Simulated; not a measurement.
# Bi4Cd3S9, a composed functional: a self-consistent calculation at fixed positions

Program: an electronic-structure code (development build), plane waves with its own PAW datasets. The cell is a known structure type with other elements put in, then strained and with its atoms displaced. It was generated, and needn't be a real material.

## Input

Lengths are in Å, energies in eV and positions fractional. Keys for the starting density, mixing and convergence are left out.

```yaml
crystal:
  lattice:
    - [0.075743, 4.189982, 0.025274]
    - [6.395258, -1.970773, 0.015187]
    - [2.476744, -0.045014, -15.190452]
  atoms:
    - { symbol: Bi, position: [0.783596, 0.511793, 0.879339] }
    - { symbol: Bi, position: [0.235325, 0.49048, 0.119318] }
    - { symbol: Bi, position: [0.36056, 0.689008, 0.560564] }
    - { symbol: Bi, position: [0.652494, 0.309029, 0.42952] }
    - { symbol: Cd, position: [0.988971, 0.07536, 0.682565] }
    - { symbol: Cd, position: [0.97094, 0.913046, 0.325376] }
    - { symbol: Cd, position: [0.953117, 0.011976, 0.002961] }
    - { symbol: S, position: [0.62158, 0.289178, 0.036212] }
    - { symbol: S, position: [0.354905, 0.737497, 0.964063] }
    - { symbol: S, position: [0.095261, 0.234252, 0.843645] }
    - { symbol: S, position: [0.8883, 0.764492, 0.163624] }
    - { symbol: S, position: [0.981123, 0.003813, 0.498454] }
    - { symbol: S, position: [0.701744, 0.410507, 0.613645] }
    - { symbol: S, position: [0.263765, 0.601883, 0.376737] }
    - { symbol: S, position: [0.438121, 0.817466, 0.723989] }
    - { symbol: S, position: [0.60733, 0.183727, 0.270847] }
kpoints:
  mp_grid: { grid: [5, 3, 2], shift: [0.5, 0.0, 0.5] }
magnetization:
  spin_polarized: false
scf:
  occupations: { method: fermi_dirac, width: 0.0215 }
  lower_state_search: "off"
hamiltonian:
  pseudopotentials: { kind: paw }
  xc: { exchange: r2scan, correlation: pbe }
basis:
  ecutwfc: 500
```

## Result

- Free energy: -82601.5923 eV per cell, -5162.5995 eV per atom (its zero depends on the PAW datasets)
- Energy extrapolated to zero smearing: -82601.5923 eV per cell
- Valence electrons: 174
- k-points at the start of the run: 15
- Spin: not polarised

Electrons near each atom are the smooth valence density's integral over a sphere (radii in Å: Bi 1.40, Cd 1.40, S 1.32). The spheres may overlap, only waves up to 11 Å⁻¹ are summed, and the values aren't ionic charges.

| Atom | Electrons |
|---|---|
| Bi 1 | 12.54 |
| Bi 2 | 12.53 |
| Bi 3 | 12.55 |
| Bi 4 | 12.55 |
| Cd 5 | 18.50 |
| Cd 6 | 18.49 |
| Cd 7 | 18.52 |
| S 8 | 5.35 |
| S 9 | 5.30 |
| S 10 | 5.26 |
| S 11 | 5.22 |
| S 12 | 5.29 |
| S 13 | 5.27 |
| S 14 | 5.27 |
| S 15 | 5.27 |
| S 16 | 5.24 |

Long-wave Fourier components of the smooth valence density, as its integral over the cell times exp(-iG·r), in electrons:

| h k l | d, Å | Re | Im |
|---|---|---|---|
| 0 0 1 | 15.200 | -1.30 | -1.18 |
| 0 0 2 | 7.600 | 15.8 | 1.60 |
| 0 1 0 | 6.350 | 15.3 | 0.29 |
| 0 1 1 | 6.217 | 0.34 | -1.59 |
| 0 1 -1 | 5.558 | -11.8 | -3.34 |
| 0 1 2 | 5.299 | -7.38 | -0.87 |
| 0 0 3 | 5.067 | 30.9 | -3.11 |
| 0 1 -2 | 4.535 | -11.8 | -0.96 |
| 0 1 3 | 4.303 | 34.2 | -3.68 |
| 1 0 0 | 4.024 | 33.5 | 10.0 |
| 1 -1 0 | 3.932 | 25.5 | 9.10 |
| 1 0 1 | 3.927 | 9.71 | 1.71 |
| 1 -1 -1 | 3.863 | 18.9 | 3.87 |
| 1 0 -1 | 3.853 | 12.7 | 1.26 |

This state isn't known to be the ground state.
